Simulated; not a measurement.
# Rb2Au6Se4, revPBE: a self-consistent calculation at fixed positions

Program: an electronic-structure code (development build), plane waves with its own PAW datasets. The cell is a known structure type with other elements put in, at an estimated volume. It was generated, and needn't be a real material.

## Input

Lengths are in Å, energies in eV and positions fractional. Keys for the starting density, mixing and convergence are left out.

```yaml
crystal:
  lattice:
    - [0.0, 4.416752, 0.0]
    - [8.325295, -2.208376, 0.0]
    - [3.478304, 0.0, -8.351978]
  atoms:
    - { symbol: Rb, position: [0.1369, 0.2738, 0.9542] }
    - { symbol: Rb, position: [0.8631, 0.7262, 0.0458] }
    - { symbol: Au, position: [0.5903, 0.1806, 0.3615] }
    - { symbol: Au, position: [0.4097, 0.8194, 0.6385] }
    - { symbol: Se, position: [0.522, 0.044, 0.7704] }
    - { symbol: Se, position: [0.478, 0.956, 0.2296] }
    - { symbol: Au, position: [0.0566, 0.1132, 0.6005] }
    - { symbol: Au, position: [0.9434, 0.8868, 0.3995] }
    - { symbol: Se, position: [0.1945, 0.389, 0.3152] }
    - { symbol: Se, position: [0.8055, 0.611, 0.6848] }
    - { symbol: Au, position: [0.6891, 0.3782, 0.5585] }
    - { symbol: Au, position: [0.3109, 0.6218, 0.4415] }
kpoints:
  mp_grid: { grid: [4, 3, 2], shift: [0.5, 0.0, 0.5] }
magnetization:
  spin_polarized: false
scf:
  occupations: { method: fermi_dirac, width: 0.0159 }
  lower_state_search: "off"
hamiltonian:
  pseudopotentials: { kind: paw }
  xc: revpbe
basis:
  ecutwfc: 420
```

## Result

- Free energy: -107397.0283 eV per cell, -8949.7524 eV per atom (its zero depends on the PAW datasets)
- Energy extrapolated to zero smearing: -107397.0282 eV per cell
- Valence electrons: 196
- k-points at the start of the run: 12
- Spin: not polarised

Electrons near each atom are the smooth valence density's integral over a sphere (radii in Å: Rb 1.40, Au 1.40, Se 1.40). The spheres may overlap, only waves up to 11 Å⁻¹ are summed, and the values aren't ionic charges.

| Atom | Electrons |
|---|---|
| Rb 1 | 7.47 |
| Rb 2 | 7.47 |
| Au 3 | 17.81 |
| Au 4 | 17.81 |
| Se 5 | 15.05 |
| Se 6 | 15.05 |
| Au 7 | 17.83 |
| Au 8 | 17.83 |
| Se 9 | 14.96 |
| Se 10 | 14.96 |
| Au 11 | 17.81 |
| Au 12 | 17.81 |

Long-wave Fourier components of the smooth valence density, as the integral over the cell of the density times exp(-iG·r), in electrons:

| h k l | d, Å | Re | Im |
|---|---|---|---|
| 0 0 1 | 8.352 | -77.8 | 0.00 |
| 0 1 0 | 7.685 | 19.7 | 0.00 |
| 0 1 1 | 7.201 | -3.94 | 0.00 |
| 0 1 -1 | 4.809 | 10.3 | 0.00 |
| 0 1 2 | 4.458 | -8.78 | 0.00 |
| 1 0 0 | 4.245 | -17.5 | 0.00 |
| 1 -1 0 | 4.245 | -17.5 | 0.00 |
| 0 0 2 | 4.176 | -7.61 | 0.00 |
| 0 2 1 | 4.149 | 23.1 | 0.00 |
| 1 0 1 | 3.958 | -10.7 | 0.00 |
| 1 -1 -1 | 3.958 | -10.7 | 0.00 |
| 0 2 0 | 3.843 | 2.58 | 0.00 |
| 1 0 -1 | 3.632 | 17.9 | 0.00 |
| 1 -1 1 | 3.632 | 17.9 | 0.00 |

This state isn't known to be the ground state.
